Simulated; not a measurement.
# Ca4Al8, PBE: a self-consistent calculation at fixed positions

Program: an electronic-structure code (development build), plane waves with its own PAW datasets. The cell is strained, with displaced atoms. It was generated, and needn't be a real material.

## Input

Lengths are in Å, energies in eV and positions fractional. Keys for the starting density, mixing and convergence are left out.

```yaml
crystal:
  lattice:
    - [-3.868714, 7.850809, 3.898803]
    - [3.94246, -0.030994, 4.034537]
    - [3.890057, 3.925371, 0.02141]
  atoms:
    - { symbol: Ca, position: [0.053231, 0.123807, 0.189436] }
    - { symbol: Ca, position: [0.542312, 0.705112, 0.151656] }
    - { symbol: Ca, position: [0.4523, 0.296936, 0.88833] }
    - { symbol: Ca, position: [0.925536, 0.835124, 0.841295] }
    - { symbol: Al, position: [0.237731, 0.741239, 0.493626] }
    - { symbol: Al, position: [0.736666, 0.246431, 0.524994] }
    - { symbol: Al, position: [0.999742, 0.444048, 0.506885] }
    - { symbol: Al, position: [0.511173, 0.946076, 0.489383] }
    - { symbol: Al, position: [0.250957, 0.738741, 0.011627] }
    - { symbol: Al, position: [0.724715, 0.244043, 0.030726] }
    - { symbol: Al, position: [0.240746, 0.280855, 0.526512] }
    - { symbol: Al, position: [0.724537, 0.74021, 0.525049] }
kpoints:
  mp_grid: { grid: [2, 4, 4], shift: [0.5, 0.0, 0.0] }
magnetization:
  spin_polarized: false
scf:
  occupations: { method: fermi_dirac }
  lower_state_search: "off"
hamiltonian:
  pseudopotentials: { kind: paw }
  xc: pbe
basis:
  ecutwfc: 420
```

## Result

- Free energy: -11569.2107 eV per cell, -964.1009 eV per atom (its zero depends on the PAW datasets)
- Energy extrapolated to zero smearing: -11569.1007 eV per cell
- Valence electrons: 64
- k-points at the start of the run: 16
- Spin: not polarised

Electrons near each atom are the smooth valence density's integral over a sphere (radii in Å: Ca 1.40, Al 1.40). The spheres may overlap, only waves up to 11 Å⁻¹ are summed, and the values aren't ionic charges.

| Atom | Electrons |
|---|---|
| Ca 1 | 8.56 |
| Ca 2 | 8.64 |
| Ca 3 | 8.60 |
| Ca 4 | 8.55 |
| Al 5 | 2.17 |
| Al 6 | 2.14 |
| Al 7 | 2.15 |
| Al 8 | 2.29 |
| Al 9 | 2.09 |
| Al 10 | 2.17 |
| Al 11 | 2.16 |
| Al 12 | 2.22 |

Long-wave Fourier components of the smooth valence density, as the integral over the cell of the density times exp(-iG·r), in electrons:

| h k l | d, Å | Re | Im |
|---|---|---|---|
| 1 0 0 | 9.007 | -1.48 | 0.95 |
| 0 1 0 | 4.842 | 4.49 | 1.25 |
| 1 0 1 | 4.746 | -5.81 | 0.76 |
| 0 1 1 | 4.733 | 2.04 | -1.51 |
| 1 -1 0 | 4.607 | 15.1 | 0.93 |
| 1 1 1 | 4.559 | -15.9 | 0.61 |
| 0 0 1 | 4.526 | 10.7 | -1.71 |
| 2 0 0 | 4.503 | 16.8 | -0.09 |
| 1 1 0 | 3.989 | 3.75 | 0.41 |
| 2 0 1 | 3.933 | -1.93 | 0.10 |
| 1 -1 -1 | 3.897 | -3.87 | -2.47 |
| 2 1 1 | 3.622 | -1.44 | -3.17 |
| 2 -1 0 | 3.622 | 3.52 | -0.41 |
| 1 0 -1 | 3.583 | -1.13 | -0.17 |

This state isn't known to be the ground state.
